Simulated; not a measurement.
# Co2Pt4Cr2Y4As4, PBE: a self-consistent calculation at fixed positions

Program: an electronic-structure code (development build), plane waves with its own PAW datasets. The cell is a stack of two films. It was generated, and needn't be a real material.

## Input

Lengths are in Å, energies in eV and positions fractional. Keys for the starting density, mixing and convergence are left out.

```yaml
crystal:
  lattice:
    - [3.996968, 0.048523, 0.012013]
    - [0.048975, 4.026586, -0.003408]
    - [0.062439, -0.01755, 21.08951]
  atoms:
    - { symbol: Co, position: [0.488611, 0.948123, 0.046905] }
    - { symbol: Co, position: [0.44711, 0.964927, 0.206808] }
    - { symbol: Pt, position: [0.022993, 0.031145, 0.132017] }
    - { symbol: Pt, position: [0.877862, 0.911094, 0.303449] }
    - { symbol: Pt, position: [0.933529, 0.406144, 0.036267] }
    - { symbol: Pt, position: [0.965206, 0.425697, 0.205307] }
    - { symbol: Cr, position: [0.414253, 0.483877, 0.122654] }
    - { symbol: Cr, position: [0.475215, 0.415745, 0.297663] }
    - { symbol: "Y", position: [0.388987, 0.115979, 0.436164] }
    - { symbol: "Y", position: [0.939099, 0.66238, 0.602354] }
    - { symbol: "Y", position: [0.375076, 0.173681, 0.737705] }
    - { symbol: "Y", position: [0.822516, 0.714913, 0.902722] }
    - { symbol: As, position: [0.891697, 0.641561, 0.43405] }
    - { symbol: As, position: [0.335678, 0.225245, 0.58211] }
    - { symbol: As, position: [0.892624, 0.662639, 0.732408] }
    - { symbol: As, position: [0.367015, 0.135016, 0.891134] }
kpoints:
  mp_grid: { grid: [5, 5, 1], shift: [0.0, 0.5, 0.0] }
magnetization:
  spin_polarized: false
scf:
  occupations: { method: fermi_dirac }
  lower_state_search: "off"
hamiltonian:
  pseudopotentials: { kind: paw }
  xc: pbe
basis:
  ecutwfc: 420
```

## Result

- Free energy: -101922.5577 eV per cell, -6370.1599 eV per atom (its zero depends on the PAW datasets)
- Energy extrapolated to zero smearing: -101922.2472 eV per cell
- Valence electrons: 238
- k-points at the start of the run: 13
- Spin: not polarised

Electrons near each atom are the smooth valence density's integral over a sphere (radii in Å: Co 1.39, Pt 1.40, Cr 1.40, Y 1.40, As 1.40). The spheres may overlap, only waves up to 11 Å⁻¹ are summed, and the values aren't ionic charges.

| Atom | Electrons |
|---|---|
| Co 1 | 16.38 |
| Co 2 | 16.71 |
| Pt 3 | 17.49 |
| Pt 4 | 16.84 |
| Pt 5 | 16.89 |
| Pt 6 | 17.31 |
| Cr 7 | 13.53 |
| Cr 8 | 13.07 |
| Y 9 | 8.88 |
| Y 10 | 9.05 |
| Y 11 | 8.82 |
| Y 12 | 8.92 |
| As 13 | 14.11 |
| As 14 | 14.32 |
| As 15 | 14.29 |
| As 16 | 14.21 |

Long-wave Fourier components of the smooth valence density, as its integral over the cell times exp(-iG·r), in electrons:

| h k l | d, Å | Re | Im |
|---|---|---|---|
| 0 0 1 | 21.089 | 27.8 | -50.4 |
| 0 0 2 | 10.545 | -15.8 | -32.0 |
| 0 0 3 | 7.030 | -5.73 | -3.56 |
| 0 0 4 | 5.272 | -3.61 | 0.85 |
| 0 0 5 | 4.218 | -7.44 | -9.66 |
| 0 1 0 | 4.026 | 7.62 | -7.38 |
| 1 0 0 | 3.996 | 4.12 | -1.91 |
| 0 1 -1 | 3.956 | 13.6 | -1.42 |
| 0 1 1 | 3.953 | 8.68 | -13.9 |
| 1 0 1 | 3.930 | -1.91 | -1.99 |
| 1 0 -1 | 3.922 | -12.5 | -2.36 |
| 0 1 -2 | 3.763 | 10.5 | -9.13 |
| 0 1 2 | 3.759 | -11.8 | -2.71 |
| 1 0 2 | 3.744 | -19.7 | -9.91 |

This state isn't known to be the ground state.
